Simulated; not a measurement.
# SmNi2Ge2, r2SCAN: a self-consistent calculation at fixed positions

Program: an electronic-structure code (development build), plane waves with its own PAW datasets. The cell is a known structure type with other elements put in, then strained and with its atoms displaced. It was generated, and needn't be a real material.

## Input

Lengths are in Å, energies in eV and positions fractional. Keys for the starting density, mixing and convergence are left out.

```yaml
crystal:
  lattice:
    - [-0.015196, 4.182444, 0.001417]
    - [4.140928, -0.015196, 0.005898]
    - [2.05609, 2.081996, -4.785211]
  atoms:
    - { symbol: Sm, position: [0.936339, 0.970146, 0.045426] }
    - { symbol: Ni, position: [0.775251, 0.24286, 0.518013] }
    - { symbol: Ni, position: [0.256109, 0.781607, 0.505903] }
    - { symbol: Ge, position: [0.315949, 0.329026, 0.282805] }
    - { symbol: Ge, position: [0.598396, 0.713215, 0.739075] }
kpoints:
  mp_grid: { grid: [5, 5, 4], shift: [0.0, 0.0, 0.5] }
magnetization:
  spin_polarized: false
scf:
  occupations: { method: fermi_dirac }
  lower_state_search: standard
hamiltonian:
  pseudopotentials: { kind: paw }
  xc: r2scan
basis:
  ecutwfc: 500
```

## Result

- Free energy: -28551.4410 eV per cell, -5710.2882 eV per atom (its zero depends on the PAW datasets)
- Energy extrapolated to zero smearing: -28551.3317 eV per cell
- Valence electrons: 80
- k-points at the start of the run: 50
- Spin: not polarised

Electrons near each atom are the smooth valence density's integral over a sphere (radii in Å: Sm 1.40, Ni 1.38, Ge 1.40). The spheres may overlap, only waves up to 11 Å⁻¹ are summed, and the values aren't ionic charges.

| Atom | Electrons |
|---|---|
| Sm 1 | 13.73 |
| Ni 2 | 18.22 |
| Ni 3 | 18.07 |
| Ge 4 | 13.59 |
| Ge 5 | 13.54 |

Long-wave Fourier components of the smooth valence density, as the integral over the cell of the density times exp(-iG·r), in electrons:

| h k l | d, Å | Re | Im |
|---|---|---|---|
| 0 0 1 | 4.789 | -23.5 | -0.81 |
| 1 0 0 | 3.834 | -1.77 | 0.29 |
| 1 0 1 | 3.832 | -7.04 | -1.23 |
| 0 1 0 | 3.805 | 6.35 | 2.73 |
| 0 1 1 | 3.797 | -10.8 | 3.20 |
| 1 -1 0 | 2.953 | -1.62 | 9.56 |
| 1 1 1 | 2.932 | -0.48 | 10.5 |
| 1 0 -1 | 2.539 | 19.1 | 9.53 |
| 1 0 2 | 2.537 | 24.5 | -0.17 |
| 0 1 -1 | 2.532 | 19.3 | 2.21 |
| 0 1 2 | 2.525 | 17.7 | -5.70 |
| 1 -1 1 | 2.515 | 23.9 | -5.42 |
| 1 -1 -1 | 2.512 | 33.5 | 6.05 |
| 1 1 0 | 2.503 | 21.6 | -1.60 |

This state isn't known to be the ground state. Spin polarisation was switched off, and a magnetic state may lie much lower.
